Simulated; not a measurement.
# Cs2N2O6, r2SCAN: a self-consistent calculation at fixed positions

Program: an electronic-structure code (development build), plane waves with its own PAW datasets. The cell is a slab in vacuum. It was generated, and needn't be a real material.

## Input

Lengths are in Å, energies in eV and positions fractional. Keys for the starting density, mixing and convergence are left out.

```yaml
crystal:
  lattice:
    - [6.915415, 0.0, 0.0]
    - [-3.40139, 6.741977, 0.0]
    - [0.0, 0.0, 18.83612115]
  atoms:
    - { symbol: Cs, position: [0.646855, 0.885479, 0.48936805] }
    - { symbol: Cs, position: [0.22603, 0.335933, 0.51489907] }
    - { symbol: "N", position: [0.177037, 0.863478, 0.50551539] }
    - { symbol: "N", position: [0.685196, 0.365851, 0.50289962] }
    - { symbol: O, position: [0.28634, 0.946138, 0.54873937] }
    - { symbol: O, position: [0.158619, 0.694537, 0.49208742] }
    - { symbol: O, position: [0.690339, 0.509399, 0.50837811] }
    - { symbol: O, position: [0.568955, 0.250209, 0.45126064] }
    - { symbol: O, position: [0.095589, 0.927441, 0.46171802] }
    - { symbol: O, position: [0.745598, 0.271914, 0.54601502] }
kpoints:
  mp_grid: { grid: [3, 3, 1], shift: [0.0, 0.5, 0.0] }
magnetization:
  spin_polarized: false
scf:
  occupations: { method: fermi_dirac }
  lower_state_search: "off"
hamiltonian:
  pseudopotentials: { kind: paw }
  xc: r2scan
efield:
  axis: 3
  dipole_correction: true
basis:
  ecutwfc: 500
```

## Result

- Free energy: -15543.8768 eV per cell, -1554.3877 eV per atom (its zero depends on the PAW datasets)
- Energy extrapolated to zero smearing: -15543.8768 eV per cell
- Valence electrons: 64
- k-points at the start of the run: 5
- Spin: not polarised

Electrons near each atom are the smooth valence density's integral over a sphere (radii in Å: Cs 1.40, N 1.02, O 0.95). The spheres may overlap, only waves up to 11 Å⁻¹ are summed, and the values aren't ionic charges.

| Atom | Electrons |
|---|---|
| Cs 1 | 6.70 |
| Cs 2 | 6.70 |
| N 3 | 7.63 |
| N 4 | 7.34 |
| O 5 | 6.42 |
| O 6 | 6.06 |
| O 7 | 6.47 |
| O 8 | 5.91 |
| O 9 | 6.12 |
| O 10 | 5.99 |

Long-wave Fourier components of the smooth valence density, as its integral over the cell times exp(-iG·r), in electrons:

| h k l | d, Å | Re | Im |
|---|---|---|---|
| 0 0 1 | 18.836 | -62.0 | 0.74 |
| 0 0 2 | 9.418 | 56.2 | -1.36 |
| 0 1 0 | 6.742 | 3.68 | -2.66 |
| 0 1 1 | 6.348 | -2.33 | 1.61 |
| 0 1 -1 | 6.348 | -4.22 | 2.89 |
| 0 0 3 | 6.279 | -47.7 | 1.75 |
| 1 0 0 | 6.174 | -3.68 | -1.34 |
| 1 -1 0 | 6.132 | -9.54 | -19.5 |
| 1 0 1 | 5.867 | 3.89 | 1.43 |
| 1 0 -1 | 5.867 | 2.97 | 1.17 |
| 1 -1 1 | 5.831 | 8.46 | 17.0 |
| 1 -1 -1 | 5.831 | 9.77 | 20.6 |
| 0 1 2 | 5.482 | 0.30 | 0.15 |
| 0 1 -2 | 5.482 | 3.93 | -2.34 |

This state isn't known to be the ground state.
